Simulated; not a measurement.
# Zn2CaSb2, BLYP: a self-consistent calculation at fixed positions

Program: an electronic-structure code (development build), plane waves with its own PAW datasets. The cell is strained, with displaced atoms. It was generated, and needn't be a real material.

## Input

Lengths are in Å, energies in eV and positions fractional. Keys for the starting density, mixing and convergence are left out.

```yaml
crystal:
  lattice:
    - [4.196818, -0.02362, 0.014803]
    - [-2.118864, 3.832663, -0.1116]
    - [0.02488, -0.202218, 7.221154]
  atoms:
    - { symbol: Zn, position: [0.283302, 0.679525, 0.629873] }
    - { symbol: Zn, position: [0.652426, 0.353069, 0.368735] }
    - { symbol: Ca, position: [0.959721, 0.995747, 0.988717] }
    - { symbol: Sb, position: [0.360916, 0.722077, 0.267663] }
    - { symbol: Sb, position: [0.63612, 0.304731, 0.722547] }
kpoints:
  mp_grid: { grid: [5, 5, 3], shift: [0.5, 0.5, 0.5] }
magnetization:
  spin_polarized: false
scf:
  occupations: { method: fermi_dirac, width: 0.141 }
  lower_state_search: "off"
hamiltonian:
  pseudopotentials: { kind: paw }
  xc: blyp
basis:
  ecutwfc: 420
```

## Result

- Free energy: -21483.4294 eV per cell, -4296.6859 eV per atom (its zero depends on the PAW datasets)
- Energy extrapolated to zero smearing: -21483.4175 eV per cell
- Valence electrons: 64
- k-points at the start of the run: 38
- Spin: not polarised

Electrons near each atom are the smooth valence density's integral over a sphere (radii in Å: Zn 1.40, Ca 1.40, Sb 1.40). The spheres may overlap, only waves up to 11 Å⁻¹ are summed, and the values aren't ionic charges.

| Atom | Electrons |
|---|---|
| Zn 1 | 11.51 |
| Zn 2 | 11.49 |
| Ca 3 | 8.48 |
| Sb 4 | 13.45 |
| Sb 5 | 13.51 |

Long-wave Fourier components of the smooth valence density, as its integral over the cell times exp(-iG·r), in electrons:

| h k l | d, Å | Re | Im |
|---|---|---|---|
| 0 0 1 | 7.213 | -10.3 | 0.42 |
| 0 1 0 | 3.816 | -8.61 | 1.65 |
| 1 -1 0 | 3.694 | -15.7 | -2.86 |
| 1 0 0 | 3.661 | -14.5 | 0.03 |
| 0 0 2 | 3.606 | -14.7 | -0.30 |
| 0 1 -1 | 3.453 | 5.52 | -0.04 |
| 1 -1 1 | 3.332 | 19.6 | 2.84 |
| 0 1 1 | 3.299 | 20.3 | 0.04 |
| 1 0 -1 | 3.292 | 15.2 | -0.63 |
| 1 -1 -1 | 3.245 | 8.56 | 5.20 |
| 1 0 1 | 3.237 | 9.27 | 4.79 |
| 0 1 -2 | 2.696 | 0.45 | -0.36 |
| 1 -1 2 | 2.623 | 22.3 | 6.69 |
| 1 0 -2 | 2.596 | 25.7 | 3.00 |

This state isn't known to be the ground state.
